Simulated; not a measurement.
# SrCl6Li, BLYP: a self-consistent calculation at fixed positions

Program: an electronic-structure code (development build), plane waves with its own PAW datasets. The cell is a known structure type with other elements put in, at an estimated volume. It was generated, and needn't be a real material.

## Input

Lengths are in Å, energies in eV and positions fractional. Keys for the starting density, mixing and convergence are left out.

```yaml
crystal:
  lattice:
    - [4.426221, 2.555478, 2.848708]
    - [-4.426221, 2.555478, 2.848708]
    - [0.0, -5.110956, 2.848708]
  atoms:
    - { symbol: Sr, position: [0.5, 0.5, 0.5] }
    - { symbol: Cl, position: [0.263, 0.888, 0.263] }
    - { symbol: Cl, position: [0.263, 0.263, 0.888] }
    - { symbol: Cl, position: [0.888, 0.263, 0.263] }
    - { symbol: Cl, position: [0.737, 0.112, 0.737] }
    - { symbol: Cl, position: [0.112, 0.737, 0.737] }
    - { symbol: Cl, position: [0.737, 0.737, 0.112] }
    - { symbol: Li, position: [0.0, 0.0, 0.0] }
kpoints:
  mp_grid: { grid: [3, 3, 3], shift: [0.0, 0.0, 0.0] }
magnetization:
  spin_polarized: false
scf:
  occupations: { method: gaussian, width: 0.0122 }
  lower_state_search: "off"
hamiltonian:
  pseudopotentials: { kind: paw }
  xc: blyp
basis:
  ecutwfc: 420
```

## Result

- Free energy: -10276.8743 eV per cell, -1284.6093 eV per atom (its zero depends on the PAW datasets)
- Energy extrapolated to zero smearing: -10276.8733 eV per cell
- Valence electrons: 55
- k-points at the start of the run: 6
- Spin: not polarised

Electrons near each atom are the smooth valence density's integral over a sphere (radii in Å: Sr 1.40, Cl 1.28, Li 1.40). The spheres may overlap, only waves up to 11 Å⁻¹ are summed, and the values aren't ionic charges.

| Atom | Electrons |
|---|---|
| Sr 1 | 7.85 |
| Cl 2 | 6.07 |
| Cl 3 | 6.07 |
| Cl 4 | 6.07 |
| Cl 5 | 6.07 |
| Cl 6 | 6.07 |
| Cl 7 | 6.07 |
| Li 8 | 3.70 |

Long-wave Fourier components of the smooth valence density, as its integral over the cell times exp(-iG·r), in electrons:

| h k l | d, Å | Re | Im |
|---|---|---|---|
| 0 0 1 | 5.707 | 1.99 | 0.00 |
| 0 1 0 | 5.707 | 1.99 | 0.00 |
| 1 0 0 | 5.707 | 1.99 | 0.00 |
| 0 1 -1 | 4.426 | 4.37 | 0.00 |
| 1 0 -1 | 4.426 | 4.37 | 0.00 |
| 1 -1 0 | 4.426 | 4.37 | 0.00 |
| 1 1 0 | 3.732 | 9.35 | 0.00 |
| 0 1 1 | 3.732 | 9.35 | 0.00 |
| 1 0 1 | 3.732 | 9.35 | 0.00 |
| 1 1 -1 | 3.498 | 4.10 | 0.00 |
| 1 -1 1 | 3.498 | 4.10 | 0.00 |
| 1 -1 -1 | 3.498 | 4.10 | 0.00 |
| 0 0 2 | 2.853 | -5.59 | 0.00 |
| 0 2 0 | 2.853 | -5.59 | 0.00 |

This state isn't known to be the ground state.
